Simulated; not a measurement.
# Nd4Pb2Zn10, PBE: a self-consistent calculation at fixed positions

Program: an electronic-structure code (development build), plane waves with its own PAW datasets. The cell is strained, with displaced atoms. It was generated, and needn't be a real material.

## Input

Lengths are in Å, energies in eV and positions fractional. Keys for the starting density, mixing and convergence are left out.

```yaml
crystal:
  lattice:
    - [4.40994, -0.003543, 0.017428]
    - [2.211573, -8.236029, -0.030122]
    - [-0.035637, -0.04261, -9.084294]
  atoms:
    - { symbol: Nd, position: [0.772883, 0.415232, 0.75009] }
    - { symbol: Nd, position: [0.233911, 0.570282, 0.25169] }
    - { symbol: Nd, position: [0.992295, 0.003128, 0.970639] }
    - { symbol: Nd, position: [0.0101, 0.003677, 0.49471] }
    - { symbol: Pb, position: [0.484752, 0.09694, 0.736969] }
    - { symbol: Pb, position: [0.52736, 0.896932, 0.257366] }
    - { symbol: Zn, position: [0.171808, 0.627792, 0.891847] }
    - { symbol: Zn, position: [0.758748, 0.380458, 0.414577] }
    - { symbol: Zn, position: [0.774656, 0.40011, 0.118273] }
    - { symbol: Zn, position: [0.161098, 0.609136, 0.608411] }
    - { symbol: Zn, position: [0.360573, 0.309704, 0.983522] }
    - { symbol: Zn, position: [0.657237, 0.692297, 0.481396] }
    - { symbol: Zn, position: [0.664783, 0.659632, 0.023084] }
    - { symbol: Zn, position: [0.31536, 0.298385, 0.550868] }
    - { symbol: Zn, position: [0.615311, 0.778528, 0.756848] }
    - { symbol: Zn, position: [0.418195, 0.236679, 0.226644] }
kpoints:
  mp_grid: { grid: [4, 3, 2], shift: [0.0, 0.0, 0.0] }
magnetization:
  spin_polarized: false
scf:
  occupations: { method: fermi_dirac }
  lower_state_search: "off"
hamiltonian:
  pseudopotentials: { kind: paw }
  xc: pbe
basis:
  ecutwfc: 420
```

## Result

- Free energy: -86324.2126 eV per cell, -5395.2633 eV per atom (its zero depends on the PAW datasets)
- Energy extrapolated to zero smearing: -86322.9635 eV per cell
- Valence electrons: 204
- k-points at the start of the run: 14
- Spin: not polarised

Electrons near each atom are the smooth valence density's integral over a sphere (radii in Å: Nd 1.40, Pb 1.40, Zn 1.40). The spheres may overlap, only waves up to 11 Å⁻¹ are summed, and the values aren't ionic charges.

| Atom | Electrons |
|---|---|
| Nd 1 | 11.63 |
| Nd 2 | 11.63 |
| Nd 3 | 11.49 |
| Nd 4 | 11.52 |
| Pb 5 | 12.40 |
| Pb 6 | 12.22 |
| Zn 7 | 11.40 |
| Zn 8 | 11.37 |
| Zn 9 | 11.55 |
| Zn 10 | 11.39 |
| Zn 11 | 11.45 |
| Zn 12 | 11.44 |
| Zn 13 | 11.50 |
| Zn 14 | 11.56 |
| Zn 15 | 11.32 |
| Zn 16 | 11.36 |

Long-wave Fourier components of the smooth valence density, as its integral over the cell times exp(-iG·r), in electrons:

| h k l | d, Å | Re | Im |
|---|---|---|---|
| 0 0 1 | 9.084 | -0.77 | 4.58 |
| 0 1 0 | 8.234 | -25.5 | -1.54 |
| 0 1 1 | 6.130 | -10.3 | 3.58 |
| 0 1 -1 | 6.072 | 4.49 | -3.02 |
| 0 0 2 | 4.542 | 6.26 | -4.18 |
| 1 1 0 | 4.261 | -13.3 | 3.15 |
| 1 0 0 | 4.258 | -24.0 | 4.90 |
| 0 2 0 | 4.117 | -5.95 | -1.20 |
| 0 1 2 | 3.993 | -15.7 | 6.23 |
| 0 1 -2 | 3.961 | 2.51 | -7.71 |
| 1 0 -1 | 3.870 | -4.08 | -6.58 |
| 1 1 -1 | 3.866 | 8.13 | 8.30 |
| 1 1 1 | 3.850 | -2.84 | -2.22 |
| 1 0 1 | 3.841 | -0.56 | 7.25 |

This state isn't known to be the ground state.
